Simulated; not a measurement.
# O24Te6Se6, r2SCAN: a self-consistent calculation at fixed positions

Program: an electronic-structure code (development build), plane waves with its own PAW datasets. The cell is a slab in vacuum. It was generated, and needn't be a real material.

## Input

Lengths are in Å, energies in eV and positions fractional. Keys for the starting density, mixing and convergence are left out.

```yaml
crystal:
  lattice:
    - [6.683165, 0.0, 0.0]
    - [3.146445, -6.675409, 0.0]
    - [0.0, 0.0, 28.83403203]
  atoms:
    - { symbol: O, position: [0.729292, 0.875082, 0.34413591] }
    - { symbol: O, position: [0.609814, 0.095316, 0.4899322] }
    - { symbol: O, position: [0.509731, 0.276502, 0.62885583] }
    - { symbol: Te, position: [0.060016, 0.83477, 0.34053267] }
    - { symbol: Te, position: [0.933794, 0.06375, 0.48608426] }
    - { symbol: Te, position: [0.801122, 0.281025, 0.62413699] }
    - { symbol: O, position: [0.151481, 0.713115, 0.40317851] }
    - { symbol: O, position: [0.001486, 0.928181, 0.55524783] }
    - { symbol: O, position: [0.908248, 0.120062, 0.69707031] }
    - { symbol: O, position: [0.98523, 0.035427, 0.39650912] }
    - { symbol: O, position: [0.849548, 0.268467, 0.53347752] }
    - { symbol: O, position: [0.694129, 0.504056, 0.67494507] }
    - { symbol: O, position: [0.367193, 0.882415, 0.33773467] }
    - { symbol: O, position: [0.302678, 0.04173, 0.48376628] }
    - { symbol: O, position: [0.11932, 0.301281, 0.6304452] }
    - { symbol: O, position: [0.643221, 0.686155, 0.41292344] }
    - { symbol: O, position: [0.538412, 0.921093, 0.54819145] }
    - { symbol: O, position: [0.363394, 0.143752, 0.70520946] }
    - { symbol: Se, position: [0.289497, 0.428222, 0.41808477] }
    - { symbol: Se, position: [0.115679, 0.658071, 0.56062024] }
    - { symbol: Se, position: [0.003207, 0.85685, 0.70438389] }
    - { symbol: Te, position: [0.755487, 0.396777, 0.38785087] }
    - { symbol: Te, position: [0.674831, 0.587098, 0.52902917] }
    - { symbol: Te, position: [0.553137, 0.813563, 0.67218225] }
    - { symbol: O, position: [0.96137, 0.122165, 0.29479055] }
    - { symbol: O, position: [0.821756, 0.312373, 0.45270916] }
    - { symbol: O, position: [0.68143, 0.565215, 0.58679512] }
    - { symbol: O, position: [0.512901, 0.348793, 0.37786516] }
    - { symbol: O, position: [0.343393, 0.585859, 0.53170521] }
    - { symbol: O, position: [0.247686, 0.787629, 0.67024108] }
    - { symbol: O, position: [0.144542, 0.355642, 0.37714357] }
    - { symbol: O, position: [0.973508, 0.622729, 0.52096195] }
    - { symbol: O, position: [0.835883, 0.811308, 0.66776127] }
    - { symbol: Se, position: [0.560119, 0.889685, 0.37450427] }
    - { symbol: Se, position: [0.402099, 0.131665, 0.51871667] }
    - { symbol: Se, position: [0.29747, 0.326419, 0.66352947] }
kpoints:
  mp_grid: { grid: [3, 3, 1], shift: [0.0, 0.0, 0.0] }
magnetization:
  spin_polarized: false
scf:
  occupations: { method: methfessel_paxton, width: 0.0635 }
  lower_state_search: "off"
hamiltonian:
  pseudopotentials: { kind: paw }
  xc: r2scan
efield:
  axis: 3
  dipole_correction: true
  amplitude: 0.287
basis:
  ecutwfc: 500
```

## Result

- Free energy: -88435.5604 eV per cell, -2456.5433 eV per atom (its zero depends on the PAW datasets)
- Energy extrapolated to zero smearing: -88435.5557 eV per cell
- Valence electrons: 336
- k-points at the start of the run: 5
- Spin: not polarised

Electrons near each atom are the smooth valence density's integral over a sphere (radii in Å: O 0.95, Te 1.40, Se 1.40). The spheres may overlap, only waves up to 11 Å⁻¹ are summed, and the values aren't ionic charges.

| Atom | Electrons |
|---|---|
| O 1 | 6.37 |
| O 2 | 6.07 |
| O 3 | 5.94 |
| Te 4 | 14.01 |
| Te 5 | 14.26 |
| Te 6 | 13.93 |
| O 7 | 5.66 |
| O 8 | 5.70 |
| O 9 | 5.63 |
| O 10 | 5.56 |
| O 11 | 5.76 |
| O 12 | 5.64 |
| O 13 | 5.78 |
| O 14 | 6.04 |
| O 15 | 5.92 |
| O 16 | 5.76 |
| O 17 | 5.84 |
| O 18 | 5.69 |
| Se 19 | 15.78 |
| Se 20 | 17.30 |
| Se 21 | 16.33 |
| Te 22 | 14.42 |
| Te 23 | 14.73 |
| Te 24 | 14.17 |
| O 25 | 5.31 |
| O 26 | 5.83 |
| O 27 | 5.97 |
| O 28 | 5.86 |
| O 29 | 5.90 |
| O 30 | 5.71 |
| O 31 | 5.63 |
| O 32 | 5.96 |
| O 33 | 5.93 |
| Se 34 | 18.17 |
| Se 35 | 18.51 |
| Se 36 | 17.33 |

Long-wave Fourier components of the smooth valence density, as the integral over the cell of the density times exp(-iG·r), in electrons:

| h k l | d, Å | Re | Im |
|---|---|---|---|
| 0 0 1 | 28.834 | -243 | 29.4 |
| 0 0 2 | 14.417 | 53.3 | -14.2 |
| 0 0 3 | 9.611 | 64.4 | -24.5 |
| 0 0 4 | 7.208 | -45.9 | 26.8 |
| 0 1 0 | 6.675 | 15.9 | 1.70 |
| 0 1 1 | 6.503 | 3.88 | -0.21 |
| 0 1 -1 | 6.503 | -5.67 | 10.6 |
| 0 1 2 | 6.058 | -27.1 | -5.04 |
| 0 1 -2 | 6.058 | -12.5 | -27.9 |
| 1 0 0 | 6.045 | 7.66 | 12.5 |
| 1 0 1 | 5.917 | 0.50 | -12.4 |
| 1 0 -1 | 5.917 | -0.51 | -10.5 |
| 1 1 0 | 5.905 | 12.9 | 5.53 |
| 1 1 1 | 5.785 | -12.3 | -9.15 |

This state isn't known to be the ground state.
